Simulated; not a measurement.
# Li2Sn2, r2SCAN: a self-consistent calculation at fixed positions

Program: an electronic-structure code (development build), plane waves with its own PAW datasets. The cell is a slab in vacuum. It was generated, and needn't be a real material.

## Input

Lengths are in Å, energies in eV and positions fractional. Keys for the starting density, mixing and convergence are left out.

```yaml
crystal:
  lattice:
    - [3.632785, 0.0, 0.0]
    - [0.084927, -3.68289, 0.0]
    - [0.0, 0.0, 17.451025]
  atoms:
    - { symbol: Li, position: [0.75653, 0.242067, 0.072252] }
    - { symbol: Li, position: [0.256106, 0.732023, 0.217577] }
    - { symbol: Sn, position: [0.258388, 0.749286, 0.071193] }
    - { symbol: Sn, position: [0.765319, 0.251254, 0.216623] }
kpoints:
  mp_grid: { grid: [5, 5, 1], shift: [0.5, 0.5, 0.0] }
magnetization:
  spin_polarized: false
scf:
  occupations: { method: gaussian, width: 0.2642 }
  lower_state_search: "off"
hamiltonian:
  pseudopotentials: { kind: paw }
  xc: r2scan
basis:
  ecutwfc: 500
```

## Result

- Free energy: -12486.0565 eV per cell, -3121.5141 eV per atom (its zero depends on the PAW datasets)
- Energy extrapolated to zero smearing: -12486.0137 eV per cell
- Valence electrons: 34
- k-points at the start of the run: 13
- Spin: not polarised

Electrons near each atom are the smooth valence density's integral over a sphere (radii in Å: Li 1.40, Sn 1.40). The spheres may overlap, only waves up to 11 Å⁻¹ are summed, and the values aren't ionic charges.

| Atom | Electrons |
|---|---|
| Li 1 | 3.11 |
| Li 2 | 3.10 |
| Sn 3 | 12.25 |
| Sn 4 | 12.26 |

Long-wave Fourier components of the smooth valence density, as its integral over the cell times exp(-iG·r), in electrons:

| h k l | d, Å | Re | Im |
|---|---|---|---|
| 0 0 1 | 17.451 | 18.5 | -23.5 |
| 0 0 2 | 8.726 | -4.56 | -18.7 |
| 0 0 3 | 5.817 | -5.25 | -2.38 |
| 0 0 4 | 4.363 | 5.71 | -2.97 |
| 0 1 0 | 3.683 | -0.25 | -0.02 |
| 1 0 0 | 3.632 | 0.42 | -0.03 |
| 0 1 1 | 3.603 | -4.02 | 5.34 |
| 0 1 -1 | 3.603 | 4.01 | 4.79 |
| 1 0 1 | 3.556 | 3.74 | -5.65 |
| 1 0 -1 | 3.556 | -4.13 | -4.40 |
| 0 0 5 | 3.490 | 2.72 | -14.5 |
| 0 1 2 | 3.393 | 2.88 | 10.9 |
| 0 1 -2 | 3.393 | -2.25 | 10.7 |
| 1 0 2 | 3.353 | -3.51 | -10.7 |

This state isn't known to be the ground state.
